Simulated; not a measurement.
# SnMnNi2, a composed functional: a self-consistent calculation at fixed positions

Program: an electronic-structure code (development build), plane waves with its own PAW datasets. The cell is a known structure type with other elements put in, at an estimated volume. It was generated, and needn't be a real material.

## Input

Lengths are in Å, energies in eV and positions fractional. Keys for the starting density, mixing and convergence are left out.

```yaml
crystal:
  lattice:
    - [0.0, 3.08911719, 3.08911719]
    - [3.08911719, 0.0, 3.08911719]
    - [3.08911719, 3.08911719, 0.0]
  atoms:
    - { symbol: Sn, position: [0.5, 0.5, 0.5] }
    - { symbol: Mn, position: [0.0, 0.0, 0.0] }
    - { symbol: Ni, position: [0.25, 0.25, 0.25] }
    - { symbol: Ni, position: [0.75, 0.75, 0.75] }
kpoints:
  mp_grid: { grid: [5, 5, 5], shift: [0.0, 0.0, 0.0] }
magnetization:
  spin_polarized: false
scf:
  occupations: { method: gaussian, width: 0.0665 }
  lower_state_search: "off"
hamiltonian:
  pseudopotentials: { kind: paw }
  xc: { exchange: rpbe, correlation: none }
basis:
  ecutwfc: 420
```

## Result

- Free energy: -21446.8920 eV per cell, -5361.7230 eV per atom (its zero depends on the PAW datasets)
- Energy extrapolated to zero smearing: -21446.8811 eV per cell
- Valence electrons: 65
- k-points at the start of the run: 10
- Spin: not polarised

Electrons near each atom are the smooth valence density's integral over a sphere (radii in Å: Sn 1.40, Mn 1.40, Ni 1.38). The spheres may overlap, only waves up to 11 Å⁻¹ are summed, and the values aren't ionic charges.

| Atom | Electrons |
|---|---|
| Sn 1 | 12.32 |
| Mn 2 | 14.23 |
| Ni 3 | 17.69 |
| Ni 4 | 17.69 |

Long-wave Fourier components of the smooth valence density, as its integral over the cell times exp(-iG·r), in electrons:

| h k l | d, Å | Re | Im |
|---|---|---|---|
| 0 0 1 | 3.567 | 2.13 | 0.00 |
| 0 1 0 | 3.567 | 2.13 | 0.00 |
| 1 0 0 | 3.567 | 2.13 | 0.00 |
| 1 1 1 | 3.567 | 2.13 | 0.00 |
| 0 1 1 | 3.089 | -8.72 | 0.00 |
| 1 0 1 | 3.089 | -8.72 | 0.00 |
| 1 1 0 | 3.089 | -8.72 | 0.00 |
| 0 1 -1 | 2.184 | 36.4 | 0.00 |
| 1 0 -1 | 2.184 | 36.4 | 0.00 |
| 1 1 2 | 2.184 | 36.4 | 0.00 |
| 1 2 1 | 2.184 | 36.4 | 0.00 |
| 1 -1 0 | 2.184 | 36.4 | 0.00 |
| 2 1 1 | 2.184 | 36.4 | 0.00 |
| 1 1 -1 | 1.863 | 2.22 | 0.00 |

This state isn't known to be the ground state.
